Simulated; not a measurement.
# YP, a composed functional: a self-consistent calculation at fixed positions

Program: an electronic-structure code (development build), plane waves with its own PAW datasets. The cell is a known structure type with other elements put in, at an estimated volume. It was generated, and needn't be a real material.

## Input

Lengths are in Å, energies in eV and positions fractional. Keys for the starting density, mixing and convergence are left out.

```yaml
crystal:
  lattice:
    - [0.0, 2.828404, 2.828404]
    - [2.828404, 0.0, 2.828404]
    - [2.828404, 2.828404, 0.0]
  atoms:
    - { symbol: "Y", position: [0.0, 0.0, 0.0] }
    - { symbol: P, position: [0.5, 0.5, 0.5] }
kpoints:
  mp_grid: { grid: [3, 3, 3], shift: [0, 0, 0] }
magnetization:
  spin_polarized: false
scf:
  occupations: { method: fermi_dirac, width: 0.0416 }
hamiltonian:
  pseudopotentials: { kind: paw }
  xc:
    exchange: pbe
    correlation: pbe
    exx: { coeff: 0.427, omega: 0.125 }
basis:
  ecutwfc: 420
```

## Result

The hybrid ran on the mesh above. Its free energy and density were then corrected to a 6×6×6 mesh, by adding the change that a PBE run showed between the two meshes.

- Free energy: -4613.2490 eV per cell, -2306.6245 eV per atom (its zero depends on the PAW datasets)
- Valence electrons: 16
- k-points at the start of the run: 4
- Spin: not polarised

Electrons near each atom are the smooth valence density's integral over a sphere (radii in Å: Y 1.40, P 1.39). The spheres may overlap, only waves up to 11 Å⁻¹ are summed, and the values aren't ionic charges.

| Atom | Electrons |
|---|---|
| Y 1 | 8.77 |
| P 2 | 4.76 |

Long-wave Fourier components of the smooth valence density, as the integral over the cell of the density times exp(-iG·r), in electrons:

| h k l | d, Å | Re | Im |
|---|---|---|---|
| 0 0 1 | 3.266 | 3.43 | 0.00 |
| 0 1 0 | 3.266 | 3.43 | 0.00 |
| 1 0 0 | 3.266 | 3.43 | 0.00 |
| 1 1 1 | 3.266 | 3.43 | 0.00 |
| 0 1 1 | 2.828 | 6.49 | 0.00 |
| 1 0 1 | 2.828 | 6.49 | 0.00 |
| 1 1 0 | 2.828 | 6.49 | 0.00 |
| 0 1 -1 | 2.000 | 3.09 | 0.00 |
| 1 0 -1 | 2.000 | 3.09 | 0.00 |
| 1 1 2 | 2.000 | 3.09 | 0.00 |
| 1 2 1 | 2.000 | 3.09 | 0.00 |
| 1 -1 0 | 2.000 | 3.09 | 0.00 |
| 2 1 1 | 2.000 | 3.09 | 0.00 |
| 0 1 2 | 1.706 | 2.09 | 0.00 |

This state isn't known to be the ground state.
